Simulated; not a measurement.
# Pb3Ho, r2SCAN: a self-consistent calculation at fixed positions

Program: an electronic-structure code (development build), plane waves with its own PAW datasets. The cell matches entry 1538903 of the Crystallography Open Database, at 1.041 times its volume per atom.

## Input

Lengths are in Å, energies in eV and positions fractional. Keys for the starting density, mixing and convergence are left out.

```yaml
crystal:
  lattice:
    - [4.865296, 0.0, 0.0]
    - [0.0, 4.865296, 0.0]
    - [0.0, 0.0, 4.865296]
  atoms:
    - { symbol: Pb, position: [0.0, 0.5, 0.5] }
    - { symbol: Pb, position: [0.5, 0.0, 0.5] }
    - { symbol: Pb, position: [0.5, 0.5, 0.0] }
    - { symbol: Ho, position: [0.0, 0.0, 0.0] }
kpoints:
  mp_grid: { grid: [4, 4, 4], shift: [0.0, 0.0, 0.0] }
magnetization:
  spin_polarized: false
scf:
  occupations: { method: tetrahedron }
hamiltonian:
  pseudopotentials: { kind: paw }
  xc: r2scan
basis:
  ecutwfc: 500
```

## Result

- Free energy: -47091.9821 eV per cell, -11772.9955 eV per atom (its zero depends on the PAW datasets)
- Valence electrons: 63
- k-points at the start of the run: 36 (the crystal's symmetry wasn't imposed)
- Spin: not polarised

Electrons near each atom are the smooth valence density's integral over a sphere (radii in Å: Pb 1.40, Ho 1.40). The spheres may overlap, only waves up to 11 Å⁻¹ are summed, and the values aren't ionic charges.

| Atom | Electrons |
|---|---|
| Pb 1 | 12.06 |
| Pb 2 | 12.06 |
| Pb 3 | 12.06 |
| Ho 4 | 18.85 |

Long-wave Fourier components of the smooth valence density, as its integral over the cell times exp(-iG·r), in electrons:

| h k l | d, Å | Re | Im |
|---|---|---|---|
| 0 0 1 | 4.865 | 6.49 | 0.00 |
| 0 1 0 | 4.865 | 6.49 | 0.00 |
| 1 0 0 | 4.865 | 6.49 | 0.00 |
| 0 1 1 | 3.440 | 6.12 | 0.00 |
| 0 1 -1 | 3.440 | 6.12 | 0.00 |
| 1 0 1 | 3.440 | 6.12 | 0.00 |
| 1 0 -1 | 3.440 | 6.12 | 0.00 |
| 1 1 0 | 3.440 | 6.12 | 0.00 |
| 1 -1 0 | 3.440 | 6.12 | 0.00 |
| 1 1 1 | 2.809 | 33.8 | 0.00 |
| 1 1 -1 | 2.809 | 33.8 | 0.00 |
| 1 -1 1 | 2.809 | 33.8 | 0.00 |
| 1 -1 -1 | 2.809 | 33.8 | 0.00 |
| 0 0 2 | 2.433 | 28.9 | 0.00 |

This state isn't known to be the ground state.
